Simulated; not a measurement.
# Gd3Li3Pb3, r2SCAN: a self-consistent calculation at fixed positions

Program: an electronic-structure code (development build), plane waves with its own PAW datasets. The cell is a known structure type with other elements put in, at an estimated volume. It was generated, and needn't be a real material.

## Input

Lengths are in Å, energies in eV and positions fractional. Keys for the starting density, mixing and convergence are left out.

```yaml
crystal:
  lattice:
    - [2.495186, 4.321786, 0.0]
    - [-2.495186, 4.321786, 0.0]
    - [0.0, 0.0, 11.117817]
  atoms:
    - { symbol: Gd, position: [0.0, 0.0, 0.3342] }
    - { symbol: Gd, position: [0.0, 0.0, 0.6658] }
    - { symbol: Gd, position: [0.0, 0.0, 0.0] }
    - { symbol: Li, position: [0.6667, 0.6666, 0.208] }
    - { symbol: Li, position: [0.6666, 0.6667, 0.792] }
    - { symbol: Li, position: [0.3333, 0.3334, 0.5] }
    - { symbol: Pb, position: [0.3333, 0.3334, 0.1533] }
    - { symbol: Pb, position: [0.3334, 0.3333, 0.8467] }
    - { symbol: Pb, position: [0.6667, 0.6666, 0.5] }
kpoints:
  mp_grid: { grid: [4, 4, 2], shift: [0.0, 0.0, 0.0] }
magnetization:
  spin_polarized: false
scf:
  occupations: { method: fermi_dirac }
  lower_state_search: standard
hamiltonian:
  pseudopotentials: { kind: paw }
  xc: r2scan
basis:
  ecutwfc: 500
```

## Result

- Free energy: -64398.5339 eV per cell, -7155.3927 eV per atom (its zero depends on the PAW datasets)
- Energy extrapolated to zero smearing: -64398.3502 eV per cell
- Valence electrons: 105
- k-points at the start of the run: 20
- Spin: not polarised

Electrons near each atom are the smooth valence density's integral over a sphere (radii in Å: Gd 1.40, Li 1.40, Pb 1.40). The spheres may overlap, only waves up to 11 Å⁻¹ are summed, and the values aren't ionic charges.

| Atom | Electrons |
|---|---|
| Gd 1 | 15.78 |
| Gd 2 | 15.78 |
| Gd 3 | 15.78 |
| Li 4 | 2.64 |
| Li 5 | 2.64 |
| Li 6 | 2.65 |
| Pb 7 | 12.17 |
| Pb 8 | 12.17 |
| Pb 9 | 12.21 |

Long-wave Fourier components of the smooth valence density, as its integral over the cell times exp(-iG·r), in electrons:

| h k l | d, Å | Re | Im |
|---|---|---|---|
| 0 0 1 | 11.118 | 0.36 | 0.00 |
| 0 0 2 | 5.559 | 1.98 | 0.00 |
| 0 1 0 | 4.322 | 21.5 | -6.81 |
| 1 0 0 | 4.322 | 21.5 | -6.81 |
| 1 1 0 | 4.322 | 21.5 | 6.81 |
| 0 1 1 | 4.028 | -0.26 | -15.3 |
| 0 1 -1 | 4.028 | -0.26 | -15.3 |
| 1 0 1 | 4.028 | -0.27 | -15.3 |
| 1 0 -1 | 4.028 | -0.26 | -15.3 |
| 1 1 1 | 4.028 | -0.26 | 15.3 |
| 1 1 -1 | 4.028 | -0.26 | 15.3 |
| 0 0 3 | 3.706 | 4.57 | 0.00 |
| 0 1 2 | 3.412 | -0.36 | 7.87 |
| 0 1 -2 | 3.412 | -0.36 | 7.85 |

This state isn't known to be the ground state.
